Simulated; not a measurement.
# AgY, PBE: a self-consistent calculation at fixed positions

Program: an electronic-structure code (development build), plane waves with its own PAW datasets. The cell is strained, with displaced atoms. It was generated, and needn't be a real material.

## Input

Lengths are in Å, energies in eV and positions fractional. Keys for the starting density, mixing and convergence are left out.

```yaml
crystal:
  lattice:
    - [3.691118, 0.004177, -0.036652]
    - [0.004177, 3.633245, 0.002665]
    - [-0.036652, 0.002665, 3.612819]
  atoms:
    - { symbol: Ag, position: [0.027706, 0.989662, 0.983619] }
    - { symbol: "Y", position: [0.481093, 0.49732, 0.482844] }
kpoints:
  mp_grid: { grid: [5, 5, 5], shift: [0.5, 0.0, 0.0] }
magnetization:
  spin_polarized: false
scf:
  occupations: { method: fermi_dirac }
  lower_state_search: "off"
hamiltonian:
  pseudopotentials: { kind: paw }
  xc: pbe
basis:
  ecutwfc: 420
```

## Result

- Free energy: -11439.9152 eV per cell, -5719.9576 eV per atom (its zero depends on the PAW datasets)
- Energy extrapolated to zero smearing: -11439.8939 eV per cell
- Valence electrons: 30
- k-points at the start of the run: 63
- Spin: not polarised

Electrons near each atom are the smooth valence density's integral over a sphere (radii in Å: Ag 1.40, Y 1.40). The spheres may overlap, only waves up to 11 Å⁻¹ are summed, and the values aren't ionic charges.

| Atom | Electrons |
|---|---|
| Ag 1 | 18.12 |
| Y 2 | 8.81 |

Long-wave Fourier components of the smooth valence density, as the integral over the cell of the density times exp(-iG·r), in electrons:

| h k l | d, Å | Re | Im |
|---|---|---|---|
| 1 0 0 | 3.691 | 7.81 | -3.27 |
| 0 1 0 | 3.633 | 7.93 | 0.82 |
| 0 0 1 | 3.612 | 7.90 | 0.78 |
| 1 0 -1 | 2.608 | 15.1 | -3.02 |
| 1 1 0 | 2.592 | 15.4 | -0.63 |
| 1 -1 0 | 2.586 | 15.1 | -2.20 |
| 0 1 1 | 2.564 | 15.1 | 2.37 |
| 0 1 -1 | 2.560 | 15.3 | -0.80 |
| 1 0 1 | 2.556 | 15.1 | 0.17 |
| 1 1 -1 | 2.119 | 5.45 | -1.96 |
| 1 -1 -1 | 2.118 | 5.13 | -2.96 |
| 1 1 1 | 2.093 | 5.68 | -0.82 |
| 1 -1 1 | 2.088 | 5.56 | -1.84 |
| 2 0 0 | 1.845 | 9.23 | -1.98 |

This state isn't known to be the ground state.
